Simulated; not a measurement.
# AuN2C2S2, a composed functional: a self-consistent calculation at fixed positions

Program: an electronic-structure code (development build), plane waves with its own PAW datasets. The cell is a known structure type with other elements put in, at an estimated volume. It was generated, and needn't be a real material.

## Input

Lengths are in Å, energies in eV and positions fractional. Keys for the starting density, mixing and convergence are left out.

```yaml
crystal:
  lattice:
    - [0.0, 3.708801, 0.0]
    - [5.384038, -1.854401, 0.0]
    - [1.900099, 0.0, -6.023041]
  atoms:
    - { symbol: Au, position: [0.0, 0.0, 0.0] }
    - { symbol: "N", position: [0.8675, 0.735, 0.8301] }
    - { symbol: "N", position: [0.1325, 0.265, 0.1699] }
    - { symbol: C, position: [0.7633, 0.5266, 0.7914] }
    - { symbol: C, position: [0.2367, 0.4734, 0.2086] }
    - { symbol: S, position: [0.6222, 0.2444, 0.7457] }
    - { symbol: S, position: [0.3778, 0.7556, 0.2543] }
kpoints:
  mp_grid: { grid: [4, 2, 2], shift: [0, 0, 0] }
magnetization:
  spin_polarized: false
scf:
  occupations: { method: cold, width: 0.0606 }
hamiltonian:
  pseudopotentials: { kind: paw }
  xc:
    exchange: pbe
    correlation: pbe
    exx: { coeff: 0.179, omega: 0.272 }
basis:
  ecutwfc: 420
```

## Result

The hybrid ran on the mesh above. Its free energy and density were then corrected to a 5×4×3 mesh, by adding the change that a PBE run showed between the two meshes.

- Free energy: -16221.2533 eV per cell, -2317.3219 eV per atom (its zero depends on the PAW datasets)
- Valence electrons: 49
- k-points at the start of the run: 12
- Spin: not polarised

Electrons near each atom are the smooth valence density's integral over a sphere (radii in Å: Au 1.40, N 1.02, C 1.06, S 1.32). The spheres may overlap, only waves up to 11 Å⁻¹ are summed, and the values aren't ionic charges.

| Atom | Electrons |
|---|---|
| Au 1 | 18.12 |
| N 2 | 5.29 |
| N 3 | 5.29 |
| C 4 | 4.68 |
| C 5 | 4.68 |
| S 6 | 5.74 |
| S 7 | 5.74 |

Long-wave Fourier components of the smooth valence density, as its integral over the cell times exp(-iG·r), in electrons:

| h k l | d, Å | Re | Im |
|---|---|---|---|
| 0 0 1 | 6.023 | 22.4 | 0.00 |
| 0 1 0 | 5.135 | 8.94 | 0.00 |
| 0 1 1 | 4.660 | 13.3 | 0.00 |
| 1 0 0 | 3.488 | 14.0 | 0.00 |
| 1 -1 0 | 3.488 | 14.0 | 0.00 |
| 0 1 -1 | 3.431 | 12.3 | 0.00 |
| 1 0 1 | 3.162 | 1.73 | 0.00 |
| 1 -1 -1 | 3.162 | 1.75 | 0.00 |
| 0 1 2 | 3.025 | 9.53 | 0.00 |
| 0 0 2 | 3.011 | -0.82 | 0.00 |
| 1 0 -1 | 2.893 | 25.1 | 0.00 |
| 1 -1 1 | 2.893 | 25.1 | 0.00 |
| 0 2 1 | 2.669 | 11.2 | 0.00 |
| 0 2 0 | 2.567 | 3.74 | 0.00 |

This state isn't known to be the ground state.
